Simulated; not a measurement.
# GeBaBr2Se4, PBEsol: a self-consistent calculation at fixed positions

Program: an electronic-structure code (development build), plane waves with its own PAW datasets. The cell is a known structure type with other elements put in, then strained and with its atoms displaced. It was generated, and needn't be a real material.

## Input

Lengths are in Å, energies in eV and positions fractional. Keys for the starting density, mixing and convergence are left out.

```yaml
crystal:
  lattice:
    - [-3.695311, 3.806276, 4.323315]
    - [3.687118, -3.807325, 4.317231]
    - [3.687419, 3.799655, -4.324237]
  atoms:
    - { symbol: Ge, position: [0.513873, 0.507192, 0.018457] }
    - { symbol: Ba, position: [0.002246, 0.993888, 0.997137] }
    - { symbol: Br, position: [0.706303, 0.198976, 0.49953] }
    - { symbol: Br, position: [0.287437, 0.791659, 0.503078] }
    - { symbol: Se, position: [0.859121, 0.857425, 0.394983] }
    - { symbol: Se, position: [0.475818, 0.478354, 0.633737] }
    - { symbol: Se, position: [0.136307, 0.535449, 0.99787] }
    - { symbol: Se, position: [0.536314, 0.159817, 0.996449] }
kpoints:
  mp_grid: { grid: [3, 3, 4], shift: [0.0, 0.5, 0.0] }
magnetization:
  spin_polarized: false
scf:
  occupations: { method: gaussian, width: 0.013 }
  lower_state_search: "off"
hamiltonian:
  pseudopotentials: { kind: paw }
  xc: pbesol
basis:
  ecutwfc: 420
```

## Result

- Free energy: -37289.6068 eV per cell, -4661.2009 eV per atom (its zero depends on the PAW datasets)
- Energy extrapolated to zero smearing: -37289.6068 eV per cell
- Valence electrons: 102
- k-points at the start of the run: 19
- Spin: not polarised

Electrons near each atom are the smooth valence density's integral over a sphere (radii in Å: Ge 1.40, Ba 1.40, Br 1.40, Se 1.40). The spheres may overlap, only waves up to 11 Å⁻¹ are summed, and the values aren't ionic charges.

| Atom | Electrons |
|---|---|
| Ge 1 | 12.93 |
| Ba 2 | 7.27 |
| Br 3 | 5.94 |
| Br 4 | 5.95 |
| Se 5 | 14.89 |
| Se 6 | 14.88 |
| Se 7 | 14.83 |
| Se 8 | 14.93 |

Long-wave Fourier components of the smooth valence density, as its integral over the cell times exp(-iG·r), in electrons:

| h k l | d, Å | Re | Im |
|---|---|---|---|
| 0 1 -1 | 5.710 | -20.6 | -1.20 |
| 1 0 0 | 5.708 | -17.7 | 2.24 |
| 1 0 -1 | 5.615 | -13.3 | 0.89 |
| 0 1 0 | 5.604 | -13.6 | 1.20 |
| 1 -1 0 | 5.300 | 14.7 | -2.20 |
| 0 0 1 | 5.289 | 15.6 | 1.17 |
| 1 1 -1 | 4.320 | -12.2 | -0.15 |
| 1 -1 1 | 3.803 | -13.6 | -2.04 |
| 1 -1 -1 | 3.687 | -13.2 | -2.25 |
| 2 0 -1 | 3.351 | 18.5 | -38.2 |
| 1 1 -2 | 3.348 | 17.1 | 38.6 |
| 0 2 -1 | 3.347 | 14.8 | -35.5 |
| 1 1 0 | 3.343 | 19.1 | 34.8 |
| 2 -1 0 | 3.151 | 0.05 | 24.8 |

This state isn't known to be the ground state.
